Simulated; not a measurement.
# La4In2Ge4, r2SCAN: a self-consistent calculation at fixed positions

Program: an electronic-structure code (development build), plane waves with its own PAW datasets. The cell is a known structure type with other elements put in, at an estimated volume. It was generated, and needn't be a real material.

## Input

Lengths are in Å, energies in eV and positions fractional. Keys for the starting density, mixing and convergence are left out.

```yaml
crystal:
  lattice:
    - [7.411677, 0.0, 0.0]
    - [0.0, 7.411677, 0.0]
    - [0.0, 0.0, 4.249258]
  atoms:
    - { symbol: La, position: [0.17773, 0.67773, 0.5] }
    - { symbol: La, position: [0.32227, 0.17773, 0.5] }
    - { symbol: La, position: [0.82227, 0.32227, 0.5] }
    - { symbol: La, position: [0.67773, 0.82227, 0.5] }
    - { symbol: In, position: [0.0, 0.0, 0.0] }
    - { symbol: In, position: [0.5, 0.5, 0.0] }
    - { symbol: Ge, position: [0.37749, 0.87749, 0.0] }
    - { symbol: Ge, position: [0.12251, 0.37749, 0.0] }
    - { symbol: Ge, position: [0.62251, 0.12251, 0.0] }
    - { symbol: Ge, position: [0.87749, 0.62251, 0.0] }
kpoints:
  mp_grid: { grid: [3, 3, 4], shift: [0.0, 0.0, 0.0] }
magnetization:
  spin_polarized: false
scf:
  occupations: { method: fermi_dirac, width: 0.1087 }
  lower_state_search: "off"
hamiltonian:
  pseudopotentials: { kind: paw }
  xc: r2scan
basis:
  ecutwfc: 500
```

## Result

- Free energy: -53501.7904 eV per cell, -5350.1790 eV per atom (its zero depends on the PAW datasets)
- Energy extrapolated to zero smearing: -53501.7242 eV per cell
- Valence electrons: 126
- k-points at the start of the run: 9
- Spin: not polarised

Electrons near each atom are the smooth valence density's integral over a sphere (radii in Å: La 1.40, In 1.40, Ge 1.40). The spheres may overlap, only waves up to 11 Å⁻¹ are summed, and the values aren't ionic charges.

| Atom | Electrons |
|---|---|
| La 1 | 8.31 |
| La 2 | 8.31 |
| La 3 | 8.31 |
| La 4 | 8.31 |
| In 5 | 11.48 |
| In 6 | 11.48 |
| Ge 7 | 13.18 |
| Ge 8 | 13.18 |
| Ge 9 | 13.18 |
| Ge 10 | 13.18 |

Long-wave Fourier components of the smooth valence density, as its integral over the cell times exp(-iG·r), in electrons:

| h k l | d, Å | Re | Im |
|---|---|---|---|
| 1 1 0 | 5.241 | -9.84 | 0.00 |
| 1 -1 0 | 5.241 | -9.84 | 0.00 |
| 0 0 1 | 4.249 | 39.5 | 0.00 |
| 0 2 0 | 3.706 | 5.80 | 0.00 |
| 2 0 0 | 3.706 | 5.80 | 0.00 |
| 1 2 0 | 3.315 | 15.6 | 0.00 |
| 1 -2 0 | 3.315 | -15.6 | 0.00 |
| 2 1 0 | 3.315 | -15.6 | 0.00 |
| 2 -1 0 | 3.315 | 15.6 | 0.00 |
| 1 1 1 | 3.301 | -1.14 | 0.00 |
| 1 1 -1 | 3.301 | -1.14 | 0.00 |
| 1 -1 1 | 3.301 | -1.14 | 0.00 |
| 1 -1 -1 | 3.301 | -1.14 | 0.00 |
| 0 2 1 | 2.793 | 23.7 | 0.00 |

This state isn't known to be the ground state.
